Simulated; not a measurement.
# OCH4, PBEsol: a self-consistent calculation at fixed positions

Program: an electronic-structure code (development build), plane waves with its own PAW datasets. The system is an isolated atom, molecule or cluster in a periodic box.

## Input

Lengths are in Å, energies in eV and positions fractional. Keys for the starting density, mixing and convergence are left out.

```yaml
crystal:
  lattice:
    - [9.840203, 0.0, 0.0]
    - [0.0, 9.129103, 0.0]
    - [0.0, 0.0, 9.206871]
  atoms:
    - { symbol: O, position: [0.551550849, 0.509117159, 0.402003713] }
    - { symbol: C, position: [0.480902286, 0.519112334, 0.528863128] }
    - { symbol: H, position: [0.623869937, 0.451852884, 0.414781011] }
    - { symbol: H, position: [0.525641879, 0.594571731, 0.597996287] }
    - { symbol: H, position: [0.376130063, 0.572756038, 0.499556559] }
    - { symbol: H, position: [0.470028329, 0.405428269, 0.577483884] }
kpoints:
  mp_grid: { grid: [1, 1, 1], shift: [0.0, 0.0, 0.0] }
magnetization:
  spin_polarized: false
scf:
  occupations: { method: fixed }
  lower_state_search: "off"
hamiltonian:
  pseudopotentials: { kind: paw }
  xc: pbesol
basis:
  ecutwfc: 420
```

## Result

- Free energy: -869.5745 eV per cell, -144.9291 eV per atom (its zero depends on the PAW datasets)
- Valence electrons: 14
- k-points at the start of the run: 1
- Spin: not polarised

Electrons near each atom are the smooth valence density's integral over a sphere (radii in Å: O 0.95, C 1.06, H 0.66). The spheres may overlap, only waves up to 11 Å⁻¹ are summed, and the values aren't ionic charges.

| Atom | Electrons |
|---|---|
| O 1 | 6.11 |
| C 2 | 4.86 |
| H 3 | 1.28 |
| H 4 | 0.96 |
| H 5 | 0.79 |
| H 6 | 0.83 |

Long-wave Fourier components of the smooth valence density, as its integral over the cell times exp(-iG·r), in electrons:

| h k l | d, Å | Re | Im |
|---|---|---|---|
| 1 0 0 | 9.840 | -12.6 | 1.31 |
| 0 0 1 | 9.207 | -11.7 | -2.28 |
| 0 1 0 | 9.129 | -12.9 | 1.01 |
| 1 0 1 | 6.723 | 12.0 | 1.11 |
| 1 0 -1 | 6.723 | 9.13 | -2.82 |
| 1 1 0 | 6.692 | 11.7 | -2.20 |
| 1 -1 0 | 6.692 | 11.5 | -0.43 |
| 0 1 1 | 6.483 | 10.8 | 1.45 |
| 0 1 -1 | 6.483 | 10.8 | -3.21 |
| 1 1 1 | 5.413 | -11.2 | -0.43 |
| 1 1 -1 | 5.413 | -8.55 | 3.73 |
| 1 -1 1 | 5.413 | -10.9 | -1.86 |
| 1 -1 -1 | 5.413 | -8.20 | 2.09 |
| 2 0 0 | 4.920 | 9.19 | -2.35 |

This state isn't known to be the ground state.
